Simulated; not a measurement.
# Cr2Cl4, HSE06: a self-consistent calculation at fixed positions

Program: an electronic-structure code (development build), plane waves with its own PAW datasets. The cell matches entry 9009085 of the Crystallography Open Database, at 1.003 times its volume per atom.

## Input

Lengths are in Å, energies in eV and positions fractional. Keys for the starting density, mixing and convergence are left out.

```yaml
crystal:
  lattice:
    - [5.98075852, 0.0, 0.0]
    - [0.0, 6.63149388, 0.0]
    - [0.0, 0.0, 3.49194605]
  atoms:
    - { symbol: Cr, position: [0.0, 0.0, 0.0], spin: 3.0 }
    - { symbol: Cr, position: [0.5, 0.5, 0.5], spin: 3.0 }
    - { symbol: Cl, position: [0.278, 0.362, 0.0] }
    - { symbol: Cl, position: [0.722, 0.638, 0.0] }
    - { symbol: Cl, position: [0.778, 0.138, 0.5] }
    - { symbol: Cl, position: [0.222, 0.862, 0.5] }
kpoints:
  mp_grid: { grid: [2, 2, 3], shift: [0, 0, 0] }
magnetization:
  spin_polarized: true
scf:
  occupations: { method: cold, width: 0.0216 }
  lower_state_search: full
hamiltonian:
  pseudopotentials: { kind: paw }
  xc: hse06
basis:
  ecutwfc: 420
```

## Result

The hybrid ran on the mesh above. Its free energy and density were then corrected to a 3×3×5 mesh, by adding the change that a PBE run showed between the two meshes.

- Free energy: -11082.4198 eV per cell, -1847.0700 eV per atom (its zero depends on the PAW datasets)
- Valence electrons: 56
- Spin: collinear
- Total spin moment of the cell: about 0.0 μB

Electrons near each atom are the smooth valence density's integral over a sphere (radii in Å: Cr 1.40, Cl 1.28). The spheres may overlap, only waves up to 11 Å⁻¹ are summed, and the values aren't ionic charges. The spin moments are the program's own, from other spheres that don't overlap.

| Atom | Electrons | Spin moment, μB |
|---|---|---|
| Cr 1 | 13.06 | -3.43 |
| Cr 2 | 13.06 | 3.43 |
| Cl 3 | 6.31 | -0.03 |
| Cl 4 | 6.31 | -0.03 |
| Cl 5 | 6.31 | 0.03 |
| Cl 6 | 6.31 | 0.03 |

Long-wave Fourier components of the smooth valence density, as its integral over the cell times exp(-iG·r), in electrons:

| h k l | d, Å | Re | Im |
|---|---|---|---|
| 1 1 0 | 4.441 | 24.8 | 0.00 |
| 1 -1 0 | 4.441 | 24.8 | 0.00 |
| 0 2 0 | 3.316 | 17.3 | 0.00 |
| 0 1 1 | 3.090 | 9.48 | 0.00 |
| 0 1 -1 | 3.090 | 9.48 | 0.00 |
| 1 0 1 | 3.016 | 16.2 | 0.00 |
| 1 0 -1 | 3.016 | 16.2 | 0.00 |
| 2 0 0 | 2.990 | 5.66 | 0.00 |
| 1 2 0 | 2.900 | 12.9 | 0.00 |
| 1 -2 0 | 2.900 | -12.9 | 0.00 |
| 1 1 1 | 2.745 | -9.21 | 0.00 |
| 1 1 -1 | 2.745 | -9.21 | 0.00 |
| 1 -1 1 | 2.745 | 9.21 | 0.00 |
| 1 -1 -1 | 2.745 | 9.21 | 0.00 |

This state isn't known to be the ground state.
